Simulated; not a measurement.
# Sc4Ru4, r2SCAN +U: a self-consistent calculation at fixed positions

Program: an electronic-structure code (development build), plane waves with its own PAW datasets. The cell is disordered. It was generated, and needn't be a real material.

## Input

Lengths are in Å, energies in eV and positions fractional. Keys for the starting density, mixing and convergence are left out.

```yaml
crystal:
  lattice:
    - [3.883074, -0.012842, 0.103225]
    - [1.200824, 5.671941, -0.707003]
    - [-0.065603, -0.430827, 6.547266]
  atoms:
    - { symbol: Sc, position: [0.314069, 0.78084, 0.478926] }
    - { symbol: Sc, position: [0.380049, 0.668035, 0.913481] }
    - { symbol: Sc, position: [0.633069, 0.271262, 0.103473] }
    - { symbol: Sc, position: [0.998681, 0.32586, 0.759646] }
    - { symbol: Ru, position: [0.709187, 0.093673, 0.445855] }
    - { symbol: Ru, position: [0.098295, 0.37391, 0.376133] }
    - { symbol: Ru, position: [0.85781, 0.704921, 0.191698] }
    - { symbol: Ru, position: [0.812377, 0.917412, 0.780441] }
kpoints:
  mp_grid: { grid: [5, 3, 3], shift: [0.0, 0.0, 0.5] }
magnetization:
  spin_polarized: false
scf:
  occupations: { method: fermi_dirac }
  lower_state_search: "off"
hamiltonian:
  pseudopotentials: { kind: paw }
  xc: r2scan
  hubbard:
    projectors: all-electron-ortho-atomic
    sites: [{ species: Ru, l: d, u_eff: 2.95 }]
basis:
  ecutwfc: 500
```

## Result

- Free energy: -32113.5583 eV per cell, -4014.1948 eV per atom (its zero depends on the PAW datasets)
- Energy extrapolated to zero smearing: -32113.4421 eV per cell
- Valence electrons: 108
- k-points at the start of the run: 23
- Spin: not polarised

Electrons near each atom are the smooth valence density's integral over a sphere (radii in Å: Sc 1.40, Ru 1.40). The spheres may overlap, only waves up to 11 Å⁻¹ are summed, and the values aren't ionic charges.

| Atom | Electrons |
|---|---|
| Sc 1 | 9.79 |
| Sc 2 | 9.85 |
| Sc 3 | 9.82 |
| Sc 4 | 9.76 |
| Ru 5 | 15.46 |
| Ru 6 | 15.42 |
| Ru 7 | 15.42 |
| Ru 8 | 15.38 |

Eigenvalues of the Hubbard occupation matrices (for one spin):

- Ru 5 4d: 0.66 0.75 0.77 0.80 0.81
- Ru 6 4d: 0.64 0.72 0.79 0.80 0.85
- Ru 7 4d: 0.66 0.71 0.74 0.80 0.87
- Ru 8 4d: 0.67 0.72 0.80 0.83 0.85

Long-wave Fourier components of the smooth valence density, as its integral over the cell times exp(-iG·r), in electrons:

| h k l | d, Å | Re | Im |
|---|---|---|---|
| 0 0 1 | 6.436 | -8.90 | -6.71 |
| 0 1 0 | 5.615 | 1.82 | 2.39 |
| 0 1 -1 | 4.707 | -5.27 | -1.74 |
| 0 1 1 | 3.876 | -11.8 | 19.9 |
| 1 0 0 | 3.801 | 12.4 | 18.0 |
| 1 1 0 | 3.500 | -3.47 | 15.3 |
| 1 0 1 | 3.356 | -3.66 | 5.96 |
| 0 0 2 | 3.218 | -4.39 | 15.8 |
| 1 0 -1 | 3.195 | -6.89 | 5.67 |
| 1 1 -1 | 3.168 | 0.37 | -9.68 |
| 0 1 -2 | 3.060 | -0.33 | -4.64 |
| 1 1 1 | 2.989 | 8.43 | 9.32 |
| 1 -1 0 | 2.884 | -9.97 | 21.3 |
| 0 2 0 | 2.808 | -17.4 | 7.20 |

This state isn't known to be the ground state.
